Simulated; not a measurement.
# W2O4, PBE +U: a self-consistent calculation at fixed positions

Program: an electronic-structure code (development build), plane waves with its own PAW datasets. The cell is a known structure type with other elements put in, at an estimated volume. It was generated, and needn't be a real material.

## Input

Lengths are in Å, energies in eV and positions fractional. Keys for the starting density, mixing and convergence are left out.

```yaml
crystal:
  lattice:
    - [4.65084438, 0.0, 0.0]
    - [0.0, 4.65084438, 0.0]
    - [0.0, 0.0, 3.05724035]
  atoms:
    - { symbol: W, position: [0.0, 0.0, 0.0], spin: 2.0 }
    - { symbol: W, position: [0.5, 0.5, 0.5], spin: -2.0 }
    - { symbol: O, position: [0.304, 0.304, 0.0] }
    - { symbol: O, position: [0.696, 0.696, 0.0] }
    - { symbol: O, position: [0.804, 0.196, 0.5] }
    - { symbol: O, position: [0.196, 0.804, 0.5] }
kpoints:
  mp_grid: { grid: [4, 4, 6], shift: [0.0, 0.0, 0.5] }
magnetization:
  spin_polarized: true
scf:
  occupations: { method: fermi_dirac, width: 0.0208 }
hamiltonian:
  pseudopotentials: { kind: paw }
  xc: pbe
  hubbard:
    projectors: all-electron-ortho-atomic
    sites: [{ species: W, l: d, u_eff: 3.52 }]
basis:
  ecutwfc: 420
```

## Result

- Free energy: -23032.6062 eV per cell, -3838.7677 eV per atom (its zero depends on the PAW datasets)
- Energy extrapolated to zero smearing: -23032.6059 eV per cell
- Valence electrons: 52
- k-points at the start of the run: 48 (the crystal's symmetry wasn't imposed)
- Spin: collinear
- Total spin moment of the cell: about -4.0 μB

Electrons near each atom are the smooth valence density's integral over a sphere (radii in Å: W 1.40, O 0.95). The spheres may overlap, only waves up to 11 Å⁻¹ are summed, and the values aren't ionic charges. The spin moments are the program's own, from other spheres that don't overlap.

| Atom | Electrons | Spin moment, μB |
|---|---|---|
| W 1 | 13.06 | -1.00 |
| W 2 | 13.06 | -1.00 |
| O 3 | 5.88 | 0.00 |
| O 4 | 5.88 | 0.00 |
| O 5 | 5.88 | 0.00 |
| O 6 | 5.88 | 0.00 |

Long-wave Fourier components of the smooth valence density, as its integral over the cell times exp(-iG·r), in electrons:

| h k l | d, Å | Re | Im |
|---|---|---|---|
| 1 1 0 | 3.289 | 18.0 | 0.00 |
| 1 -1 0 | 3.289 | 18.0 | 0.00 |
| 0 1 1 | 2.555 | 6.54 | 0.00 |
| 0 1 -1 | 2.555 | 6.54 | 0.00 |
| 1 0 1 | 2.555 | 6.54 | 0.00 |
| 1 0 -1 | 2.555 | 6.54 | 0.00 |
| 0 2 0 | 2.325 | -0.86 | 0.00 |
| 2 0 0 | 2.325 | -0.86 | 0.00 |
| 1 1 1 | 2.239 | -12.5 | 0.00 |
| 1 1 -1 | 2.239 | -12.5 | 0.00 |
| 1 -1 1 | 2.239 | 12.5 | 0.00 |
| 1 -1 -1 | 2.239 | 12.5 | 0.00 |
| 1 2 0 | 2.080 | 7.63 | 0.00 |
| 1 -2 0 | 2.080 | -7.63 | 0.00 |

This state isn't known to be the ground state.
